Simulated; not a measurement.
# Ag2Si, a composed functional: a self-consistent calculation at fixed positions

Program: an electronic-structure code (development build), plane waves with its own PAW datasets. The cell is a known structure type with other elements put in, at an estimated volume. It was generated, and needn't be a real material.

## Input

Lengths are in Å, energies in eV and positions fractional. Keys for the starting density, mixing and convergence are left out.

```yaml
crystal:
  lattice:
    - [4.613753, 0.0, 0.0]
    - [-2.306877, 3.99563, 0.0]
    - [0.0, 0.0, 2.72042]
  atoms:
    - { symbol: Ag, position: [0.3333, 0.6667, 0.5] }
    - { symbol: Ag, position: [0.6666, 0.3333, 0.5] }
    - { symbol: Si, position: [0.0, 0.0, 0.0] }
kpoints:
  mp_grid: { grid: [3, 3, 5], shift: [0, 0, 0] }
magnetization:
  spin_polarized: false
scf:
  occupations: { method: fermi_dirac, width: 0.0687 }
hamiltonian:
  pseudopotentials: { kind: paw }
  xc: { exchange: pbe, correlation: pbe, exx: { coeff: 0.217 } }
basis:
  ecutwfc: 420
```

## Result

The hybrid ran on the mesh above. Its free energy and density were then corrected to a 5×5×7 mesh, by adding the change that a PBE run showed between the two meshes.

- Free energy: -15820.7076 eV per cell, -5273.5692 eV per atom (its zero depends on the PAW datasets)
- Valence electrons: 42
- k-points at the start of the run: 12
- Spin: not polarised

Electrons near each atom are the smooth valence density's integral over a sphere (radii in Å: Ag 1.40, Si 1.40). The spheres may overlap, only waves up to 11 Å⁻¹ are summed, and the values aren't ionic charges.

| Atom | Electrons |
|---|---|
| Ag 1 | 18.21 |
| Ag 2 | 18.21 |
| Si 3 | 3.01 |

Long-wave Fourier components of the smooth valence density, as its integral over the cell times exp(-iG·r), in electrons:

| h k l | d, Å | Re | Im |
|---|---|---|---|
| 0 1 0 | 3.996 | -13.0 | 0.00 |
| 1 0 0 | 3.996 | -13.0 | 0.00 |
| 1 -1 0 | 3.996 | -13.0 | 0.00 |
| 0 0 1 | 2.720 | -22.7 | 0.00 |
| 1 1 0 | 2.307 | 20.2 | 0.01 |
| 1 -2 0 | 2.307 | 20.2 | 0.01 |
| 2 -1 0 | 2.307 | 20.2 | 0.01 |
| 0 1 1 | 2.249 | 9.88 | 0.00 |
| 0 1 -1 | 2.249 | 9.88 | 0.00 |
| 1 0 1 | 2.249 | 9.88 | 0.00 |
| 1 0 -1 | 2.249 | 9.88 | 0.00 |
| 1 -1 1 | 2.249 | 9.88 | 0.00 |
| 1 -1 -1 | 2.249 | 9.88 | 0.00 |
| 0 2 0 | 1.998 | -8.36 | 0.00 |

This state isn't known to be the ground state.
